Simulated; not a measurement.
# Sb2, r2SCAN: a self-consistent calculation at fixed positions

Program: an electronic-structure code (development build), plane waves with its own PAW datasets. The cell matches entry 2310879 of the Crystallography Open Database, at 1.018 times its volume per atom.

## Input

Lengths are in Å, energies in eV and positions fractional. Keys for the starting density, mixing and convergence are left out.

```yaml
crystal:
  lattice:
    - [4.325857, 0.0, 0.0]
    - [-2.162929, 3.746307, 0.0]
    - [0.0, -2.497535, 3.762551]
  atoms:
    - { symbol: Sb, position: [0.23362, 0.46724, 0.70086] }
    - { symbol: Sb, position: [0.76638, 0.53276, 0.29914] }
kpoints:
  mp_grid: { grid: [5, 6, 5], shift: [0.5, 0.5, 0.0] }
magnetization:
  spin_polarized: false
scf:
  occupations: { method: fermi_dirac }
  lower_state_search: "off"
hamiltonian:
  pseudopotentials: { kind: paw }
  xc: r2scan
basis:
  ecutwfc: 500
```

## Result

- Free energy: -12998.2344 eV per cell, -6499.1172 eV per atom (its zero depends on the PAW datasets)
- Energy extrapolated to zero smearing: -12998.2310 eV per cell
- Valence electrons: 30
- k-points at the start of the run: 75
- Spin: not polarised

Electrons near each atom are the smooth valence density's integral over a sphere (radii in Å: Sb 1.40). The spheres may overlap, only waves up to 11 Å⁻¹ are summed, and the values aren't ionic charges.

| Atom | Electrons |
|---|---|
| Sb 1 | 13.04 |
| Sb 2 | 13.04 |

Long-wave Fourier components of the smooth valence density, as its integral over the cell times exp(-iG·r), in electrons:

| h k l | d, Å | Re | Im |
|---|---|---|---|
| 0 0 1 | 3.763 | -6.29 | 0.00 |
| 0 1 -1 | 3.556 | 2.06 | 0.00 |
| 1 0 0 | 3.556 | 2.06 | 0.00 |
| 1 -1 0 | 3.556 | 2.07 | 0.00 |
| 0 1 0 | 3.121 | -17.9 | 0.00 |
| 1 0 -1 | 3.121 | -17.9 | 0.00 |
| 1 -1 1 | 3.121 | -17.9 | 0.00 |
| 0 1 -2 | 2.254 | 12.3 | 0.00 |
| 1 0 1 | 2.254 | 12.3 | 0.00 |
| 1 -1 -1 | 2.254 | 12.3 | 0.00 |
| 1 -2 1 | 2.163 | 12.8 | 0.00 |
| 2 -1 0 | 2.163 | 12.8 | 0.00 |
| 1 1 -1 | 2.163 | 12.8 | 0.00 |
| 1 0 -2 | 1.934 | 5.50 | 0.00 |

This state isn't known to be the ground state.
